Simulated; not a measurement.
# As2Fe2Se6, a composed functional: a self-consistent calculation at fixed positions

Program: an electronic-structure code (development build), plane waves with its own PAW datasets. The cell is a known structure type with other elements put in, at an estimated volume. It was generated, and needn't be a real material.

## Input

Lengths are in Å, energies in eV and positions fractional. Keys for the starting density, mixing and convergence are left out.

```yaml
crystal:
  lattice:
    - [6.224219, 0.0, 0.0]
    - [3.11211, -5.391386, 0.0]
    - [2.100469, 0.0, -6.785542]
  atoms:
    - { symbol: As, position: [0.0571, 0.0, 0.8292] }
    - { symbol: As, position: [0.9429, 0.0, 0.1708] }
    - { symbol: Fe, position: [0.3328, 0.3344, 0.0] }
    - { symbol: Fe, position: [0.6672, 0.6656, 0.0] }
    - { symbol: Se, position: [0.7508, 0.0, 0.7526] }
    - { symbol: Se, position: [0.2492, 0.0, 0.2474] }
    - { symbol: Se, position: [0.414, 0.6682, 0.7521] }
    - { symbol: Se, position: [0.9178, 0.6682, 0.2479] }
    - { symbol: Se, position: [0.586, 0.3318, 0.2479] }
    - { symbol: Se, position: [0.0822, 0.3318, 0.7521] }
kpoints:
  mp_grid: { grid: [4, 4, 3], shift: [0.0, 0.5, 0.0] }
magnetization:
  spin_polarized: false
scf:
  occupations: { method: fermi_dirac, width: 0.033 }
  lower_state_search: "off"
hamiltonian:
  pseudopotentials: { kind: paw }
  xc:
    exchange: { pbe: { weight: 1.0, kappa: 1.197, mu: 0.1633 } }
    correlation: pbe
basis:
  ecutwfc: 420
```

## Result

- Free energy: -51230.0834 eV per cell, -5123.0083 eV per atom (its zero depends on the PAW datasets)
- Energy extrapolated to zero smearing: -51230.0651 eV per cell
- Valence electrons: 158
- k-points at the start of the run: 16
- Spin: not polarised

Electrons near each atom are the smooth valence density's integral over a sphere (radii in Å: As 1.40, Fe 1.40, Se 1.40). The spheres may overlap, only waves up to 11 Å⁻¹ are summed, and the values aren't ionic charges.

| Atom | Electrons |
|---|---|
| As 1 | 15.07 |
| As 2 | 15.07 |
| Fe 3 | 15.28 |
| Fe 4 | 15.28 |
| Se 5 | 15.18 |
| Se 6 | 15.18 |
| Se 7 | 15.18 |
| Se 8 | 15.18 |
| Se 9 | 15.18 |
| Se 10 | 15.18 |

Long-wave Fourier components of the smooth valence density, as its integral over the cell times exp(-iG·r), in electrons:

| h k l | d, Å | Re | Im |
|---|---|---|---|
| 0 0 1 | 6.785 | 43.9 | 0.00 |
| 0 1 0 | 5.391 | 11.8 | 0.00 |
| 1 1 0 | 5.207 | 10.3 | 0.00 |
| 1 0 0 | 5.207 | 10.3 | 0.00 |
| 1 1 1 | 4.770 | 5.27 | 0.00 |
| 1 0 1 | 4.770 | 5.27 | 0.00 |
| 0 1 1 | 4.221 | -1.98 | 0.00 |
| 0 1 -1 | 4.221 | -1.98 | 0.00 |
| 1 0 -1 | 3.695 | -9.61 | 0.00 |
| 1 1 -1 | 3.695 | -9.61 | 0.00 |
| 0 0 2 | 3.393 | -57.0 | 0.00 |
| 1 0 2 | 3.254 | -16.8 | 0.00 |
| 1 1 2 | 3.254 | -16.8 | 0.00 |
| 2 1 1 | 3.078 | 42.1 | 0.00 |

This state isn't known to be the ground state.
